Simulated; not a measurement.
# Se4K2Fe4, PBE +U: a self-consistent calculation at fixed positions

Program: an electronic-structure code (development build), plane waves with its own PAW datasets. The cell is a known structure type with other elements put in, at an estimated volume. It was generated, and needn't be a real material.

## Input

Lengths are in Å, energies in eV and positions fractional. Keys for the starting density, mixing and convergence are left out.

```yaml
crystal:
  lattice:
    - [3.96068862, 3.96068862, 0.0]
    - [-3.96068862, 3.96068862, 0.0]
    - [1.98034431, 1.98034431, -6.8191011]
  symmetry: { detect: false, time_reversal: true }
  atoms:
    - { symbol: Se, position: [0.36, 0.0, 0.28] }
    - { symbol: Se, position: [0.86, 0.5, 0.28] }
    - { symbol: Se, position: [0.14, 0.5, 0.72] }
    - { symbol: Se, position: [0.64, 0.0, 0.72] }
    - { symbol: K, position: [0.0, 0.0, 0.0] }
    - { symbol: K, position: [0.5, 0.5, 0.0] }
    - { symbol: Fe, position: [0.0, 0.75, 0.5], spin: 4.0 }
    - { symbol: Fe, position: [0.5, 0.25, 0.5], spin: 4.0 }
    - { symbol: Fe, position: [0.0, 0.25, 0.5], spin: 4.0 }
    - { symbol: Fe, position: [0.5, 0.75, 0.5], spin: 4.0 }
kpoints:
  mp_grid: { grid: [4, 3, 3], shift: [0.0, 0.5, 0.5] }
magnetization:
  spin_polarized: true
  magnetic_field: 2.26
scf:
  occupations: { method: fermi_dirac }
  lower_state_search: "off"
hamiltonian:
  pseudopotentials: { kind: paw }
  xc: pbe
  hubbard:
    projectors: all-electron-ortho-atomic
    sites:
      - { l: d, u_eff: 1.83, site: 6 }
      - { l: d, u_eff: 1.83, site: 7 }
      - { l: d, u_eff: 1.83, site: 8 }
      - { l: d, u_eff: 1.83, site: 9 }
basis:
  ecutwfc: 420
```

## Result

- Free energy: -42874.6475 eV per cell, -4287.4647 eV per atom (its zero depends on the PAW datasets)
- Energy extrapolated to zero smearing: -42874.6157 eV per cell
- Valence electrons: 146
- k-points at the start of the run: 19
- Spin: collinear
- Total spin moment of the cell: about 13.9 μB

Electrons near each atom are the smooth valence density's integral over a sphere (radii in Å: Se 1.40, K 1.40, Fe 1.40). The spheres may overlap, only waves up to 11 Å⁻¹ are summed, and the values aren't ionic charges. The spin moments are the program's own, from other spheres that don't overlap.

| Atom | Electrons | Spin moment, μB |
|---|---|---|
| Se 1 | 15.22 | 0.11 |
| Se 2 | 15.22 | 0.11 |
| Se 3 | 15.22 | 0.13 |
| Se 4 | 15.22 | 0.13 |
| K 5 | 7.82 | 0.02 |
| K 6 | 7.82 | 0.02 |
| Fe 7 | 15.50 | 3.09 |
| Fe 8 | 15.50 | 3.09 |
| Fe 9 | 15.50 | 3.09 |
| Fe 10 | 15.50 | 3.09 |

Long-wave Fourier components of the smooth valence density, as its integral over the cell times exp(-iG·r), in electrons:

| h k l | d, Å | Re | Im |
|---|---|---|---|
| 0 0 1 | 6.819 | -54.8 | -0.01 |
| 1 1 0 | 3.804 | -19.7 | -0.02 |
| 1 1 1 | 3.804 | -19.7 | 0.02 |
| 1 -1 0 | 3.804 | -19.7 | -0.02 |
| 1 -1 1 | 3.804 | -19.7 | 0.02 |
| 0 0 2 | 3.410 | 15.9 | -0.02 |
| 1 1 2 | 2.986 | 48.1 | 0.00 |
| 1 1 -1 | 2.986 | 48.1 | 0.00 |
| 1 -1 2 | 2.986 | 48.1 | 0.00 |
| 1 -1 -1 | 2.986 | 48.1 | 0.00 |
| 0 2 0 | 2.801 | 7.32 | 0.00 |
| 2 0 1 | 2.801 | 7.32 | 0.00 |
| 0 2 1 | 2.591 | 43.0 | 0.00 |
| 0 2 -1 | 2.591 | 43.0 | 0.00 |

This state isn't known to be the ground state.
